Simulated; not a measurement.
# Cr2Ta, PBE with spin-orbit coupling: a self-consistent calculation at fixed positions

Program: an electronic-structure code (development build), plane waves with its own PAW datasets. The cell is a crystal's, with a point defect. It was generated, and needn't be a real material.

## Input

Lengths are in Å, energies in eV and positions fractional. Keys for the starting density, mixing and convergence are left out.

```yaml
crystal:
  lattice:
    - [3.831292, -0.035942, -0.043025]
    - [-0.035942, 3.752537, 0.053326]
    - [-0.043025, 0.053326, 3.844553]
  atoms:
    - { symbol: Cr, position: [0.502044, 0.004537, 0.467992] }
    - { symbol: Cr, position: [0.488968, 0.493433, 0.966012] }
    - { symbol: Ta, position: [0.973866, 0.015059, 0.978207] }
kpoints:
  mp_grid: { grid: [5, 5, 5], shift: [0.5, 0.0, 0.5] }
magnetization:
  noncollinear: true
  spin_orbit: true
scf:
  occupations: { method: fermi_dirac }
hamiltonian:
  pseudopotentials: { kind: paw_fr }
  xc: pbe
basis:
  ecutwfc: 420
```

## Result

- Free energy: -16706.9693 eV per cell, -5568.9898 eV per atom (its zero depends on the PAW datasets)
- Energy extrapolated to zero smearing: -16706.8807 eV per cell
- Valence electrons: 41
- k-points at the start of the run: 63
- Spin: spinor wavefunctions, with every site's spin moment under 0.01 μB

Electrons near each atom are the smooth valence density's integral over a sphere (radii in Å: Cr 1.40, Ta 1.40). The spheres may overlap, only waves up to 11 Å⁻¹ are summed, and the values aren't ionic charges.

| Atom | Electrons |
|---|---|
| Cr 1 | 13.41 |
| Cr 2 | 13.46 |
| Ta 3 | 11.21 |

Long-wave Fourier components of the smooth valence density, as its integral over the cell times exp(-iG·r), in electrons:

| h k l | d, Å | Re | Im |
|---|---|---|---|
| 0 0 1 | 3.843 | 8.21 | 1.26 |
| 1 0 0 | 3.830 | -13.3 | 0.80 |
| 0 1 0 | 3.751 | 8.11 | -1.55 |
| 1 0 -1 | 2.743 | 5.62 | -0.42 |
| 0 1 1 | 2.722 | -11.2 | -3.46 |
| 1 -1 0 | 2.705 | 5.43 | 1.56 |
| 1 0 1 | 2.683 | 5.46 | 0.87 |
| 1 1 0 | 2.655 | 5.39 | 1.72 |
| 0 1 -1 | 2.648 | -11.2 | 2.10 |
| 1 -1 -1 | 2.250 | 18.9 | -2.22 |
| 1 1 1 | 2.189 | 18.0 | 4.28 |
| 1 1 -1 | 2.180 | 18.2 | -2.75 |
| 1 -1 1 | 2.176 | 17.7 | 4.81 |
| 0 0 2 | 1.921 | 14.7 | 5.95 |

A later search on this cell and these settings reached a state 60 meV per atom lower, so the state above isn't the ground state.
